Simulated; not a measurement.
# Ir3Sn2, a composed functional: a self-consistent calculation at fixed positions

Program: an electronic-structure code (development build), plane waves with its own PAW datasets. The cell is a known structure type with other elements put in, at an estimated volume. It was generated, and needn't be a real material.

## Input

Lengths are in Å, energies in eV and positions fractional. Keys for the starting density, mixing and convergence are left out.

```yaml
crystal:
  lattice:
    - [4.49586626, 0.0, 0.0]
    - [-2.24793262, 3.89353597, 0.0]
    - [0.0, 0.0, 7.1078249]
  atoms:
    - { symbol: Ir, position: [0.3333, 0.6667, 0.63] }
    - { symbol: Ir, position: [0.6667, 0.3333, 0.37] }
    - { symbol: Sn, position: [0.3333, 0.6667, 0.235] }
    - { symbol: Sn, position: [0.6667, 0.3333, 0.765] }
    - { symbol: Ir, position: [0.0, 0.0, 0.0] }
kpoints:
  mp_grid: { grid: [5, 5, 3], shift: [0.0, 0.0, 0.5] }
magnetization:
  spin_polarized: false
scf:
  occupations: { method: gaussian, width: 0.0206 }
  lower_state_search: "off"
hamiltonian:
  pseudopotentials: { kind: paw }
  xc: { exchange: pbe, correlation: lyp }
basis:
  ecutwfc: 420
```

## Result

- Free energy: -47802.0832 eV per cell, -9560.4166 eV per atom (its zero depends on the PAW datasets)
- Energy extrapolated to zero smearing: -47802.0830 eV per cell
- Valence electrons: 79
- k-points at the start of the run: 24
- Spin: not polarised

Electrons near each atom are the smooth valence density's integral over a sphere (radii in Å: Ir 1.40, Sn 1.40). The spheres may overlap, only waves up to 11 Å⁻¹ are summed, and the values aren't ionic charges.

| Atom | Electrons |
|---|---|
| Ir 1 | 15.69 |
| Ir 2 | 15.69 |
| Sn 3 | 12.21 |
| Sn 4 | 12.21 |
| Ir 5 | 15.52 |

Long-wave Fourier components of the smooth valence density, as its integral over the cell times exp(-iG·r), in electrons:

| h k l | d, Å | Re | Im |
|---|---|---|---|
| 0 0 1 | 7.108 | -3.33 | 0.00 |
| 0 1 0 | 3.893 | -9.77 | 0.00 |
| 1 0 0 | 3.893 | -9.77 | 0.00 |
| 1 -1 0 | 3.893 | -9.79 | 0.00 |
| 0 0 2 | 3.554 | -8.07 | 0.00 |
| 0 1 1 | 3.415 | 19.3 | 0.00 |
| 0 1 -1 | 3.415 | 16.5 | 0.00 |
| 1 0 1 | 3.415 | 16.5 | 0.00 |
| 1 0 -1 | 3.415 | 19.3 | 0.00 |
| 1 -1 1 | 3.415 | 19.3 | 0.00 |
| 1 -1 -1 | 3.415 | 16.5 | 0.00 |
| 0 1 2 | 2.625 | 33.3 | 0.00 |
| 0 1 -2 | 2.625 | -0.95 | 0.00 |
| 1 0 2 | 2.625 | -0.95 | 0.00 |

This state isn't known to be the ground state.
